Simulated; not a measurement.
# Ti4O6, a composed functional: a self-consistent calculation at fixed positions

Program: an electronic-structure code (development build), plane waves with its own PAW datasets. The cell is a known structure type with other elements put in, at an estimated volume. It was generated, and needn't be a real material.

## Input

Lengths are in Å, energies in eV and positions fractional. Keys for the starting density, mixing and convergence are left out.

```yaml
crystal:
  lattice:
    - [2.410392, 4.174921, 0.0]
    - [-2.410392, 4.174921, 0.0]
    - [0.0, -2.78328, 4.249416]
  atoms:
    - { symbol: Ti, position: [0.35731, 0.35731, 0.07193] }
    - { symbol: Ti, position: [0.14269, 0.14269, 0.42807] }
    - { symbol: Ti, position: [0.64269, 0.64269, 0.92807] }
    - { symbol: Ti, position: [0.85731, 0.85731, 0.57193] }
    - { symbol: O, position: [0.548, 0.952, 0.75] }
    - { symbol: O, position: [0.25, 0.548, 0.75] }
    - { symbol: O, position: [0.952, 0.25, 0.75] }
    - { symbol: O, position: [0.452, 0.048, 0.25] }
    - { symbol: O, position: [0.75, 0.452, 0.25] }
    - { symbol: O, position: [0.048, 0.75, 0.25] }
kpoints:
  mp_grid: { grid: [5, 5, 4], shift: [0.5, 0.5, 0.5] }
magnetization:
  spin_polarized: false
scf:
  occupations: { method: fermi_dirac }
hamiltonian:
  pseudopotentials: { kind: paw }
  xc:
    exchange: { pbe: { weight: 1.0, kappa: 0.786, mu: 0.123 } }
    correlation: { pbe: { weight: 1.0, beta: 0.0626 } }
basis:
  ecutwfc: 420
```

## Result

- Free energy: -13252.4426 eV per cell, -1325.2443 eV per atom (its zero depends on the PAW datasets)
- Energy extrapolated to zero smearing: -13252.3803 eV per cell
- Valence electrons: 84
- k-points at the start of the run: 30
- Spin: not polarised

Electrons near each atom are the smooth valence density's integral over a sphere (radii in Å: Ti 1.40, O 0.95). The spheres may overlap, only waves up to 11 Å⁻¹ are summed, and the values aren't ionic charges.

| Atom | Electrons |
|---|---|
| Ti 1 | 12.75 |
| Ti 2 | 12.75 |
| Ti 3 | 12.75 |
| Ti 4 | 12.75 |
| O 5 | 5.93 |
| O 6 | 5.93 |
| O 7 | 5.93 |
| O 8 | 5.93 |
| O 9 | 5.93 |
| O 10 | 5.93 |

Long-wave Fourier components of the smooth valence density, as its integral over the cell times exp(-iG·r), in electrons:

| h k l | d, Å | Re | Im |
|---|---|---|---|
| 0 1 -1 | 3.493 | -11.2 | 0.00 |
| 1 1 0 | 3.493 | -11.2 | 0.00 |
| 1 0 -1 | 3.493 | -11.2 | 0.00 |
| 0 1 1 | 2.533 | -19.6 | 0.00 |
| 1 0 1 | 2.533 | -19.6 | 0.00 |
| 1 1 -2 | 2.533 | -19.6 | 0.00 |
| 1 2 -1 | 2.410 | 13.4 | 0.00 |
| 1 -1 0 | 2.410 | 13.4 | 0.00 |
| 2 1 -1 | 2.410 | 13.4 | 0.00 |
| 0 0 2 | 2.125 | -6.89 | 0.00 |
| 1 2 0 | 2.097 | -16.1 | 0.00 |
| 1 2 -2 | 2.097 | 16.1 | 0.00 |
| 1 -1 1 | 2.097 | -16.1 | 0.00 |
| 1 -1 -1 | 2.097 | 16.1 | 0.00 |

This state isn't known to be the ground state.
